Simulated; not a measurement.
# CH2Cl2, PBE0: a self-consistent calculation at fixed positions

Program: an electronic-structure code (development build), plane waves with its own PAW datasets. The system is an isolated atom, molecule or cluster in a periodic box.

## Input

Lengths are in Å, energies in eV and positions fractional. Keys for the starting density, mixing and convergence are left out.

```yaml
crystal:
  lattice:
    - [10.019434, 0.0, 0.0]
    - [0.0, 10.610616, 0.0]
    - [0.0, 0.0, 10.718309]
  atoms:
    - { symbol: C, position: [0.487381637, 0.476166454, 0.545626044], spin: 0.3333 }
    - { symbol: H, position: [0.546511373, 0.392053025, 0.542442012] }
    - { symbol: H, position: [0.412527279, 0.462932507, 0.609924388] }
    - { symbol: Cl, position: [0.425748037, 0.519361113, 0.390075612], spin: 0.3333 }
    - { symbol: Cl, position: [0.587472721, 0.607946975, 0.600389916], spin: 0.3333 }
kpoints:
  mp_grid: { grid: [1, 1, 1], shift: [0, 0, 0] }
magnetization:
  spin_polarized: true
scf:
  occupations: { method: fermi_dirac, width: 0.0143 }
hamiltonian:
  pseudopotentials: { kind: paw }
  xc: pbe0
basis:
  ecutwfc: 420
total_charge: 1
```

## Result

- Free energy: -2435.7016 eV per cell, -487.1403 eV per atom (its zero depends on the PAW datasets)
- Energy extrapolated to zero smearing: -2435.7016 eV per cell
- Valence electrons: 19
- k-points at the start of the run: 1
- Spin: collinear
- Total spin moment of the cell: about 1.0 μB

Electrons near each atom are the smooth valence density's integral over a sphere (radii in Å: C 1.06, H 0.66, Cl 1.28). The spheres may overlap, only waves up to 11 Å⁻¹ are summed, and the values aren't ionic charges. The spin moments are the program's own, from other spheres that don't overlap.

| Atom | Electrons | Spin moment, μB |
|---|---|---|
| C 1 | 4.32 | -0.01 |
| H 2 | 0.88 | 0.00 |
| H 3 | 0.95 | 0.00 |
| Cl 4 | 6.04 | 0.26 |
| Cl 5 | 6.06 | 0.26 |

Long-wave Fourier components of the smooth valence density, as its integral over the cell times exp(-iG·r), in electrons:

| h k l | d, Å | Re | Im |
|---|---|---|---|
| 0 0 1 | 10.718 | -15.1 | 1.50 |
| 0 1 0 | 10.611 | -16.4 | 3.48 |
| 1 0 0 | 10.019 | -16.2 | -0.03 |
| 0 1 1 | 7.541 | 11.7 | -3.13 |
| 0 1 -1 | 7.541 | 14.4 | -1.83 |
| 1 0 1 | 7.319 | 9.77 | -1.32 |
| 1 0 -1 | 7.319 | 16.1 | 1.20 |
| 1 1 0 | 7.285 | 12.5 | -1.96 |
| 1 -1 0 | 7.285 | 15.6 | 3.36 |
| 1 1 1 | 6.025 | -6.37 | 0.67 |
| 1 1 -1 | 6.025 | -13.6 | 2.10 |
| 1 -1 1 | 6.025 | -10.8 | -0.50 |
| 1 -1 -1 | 6.025 | -14.0 | -4.17 |
| 0 0 2 | 5.359 | 6.37 | -2.75 |

This state isn't known to be the ground state.
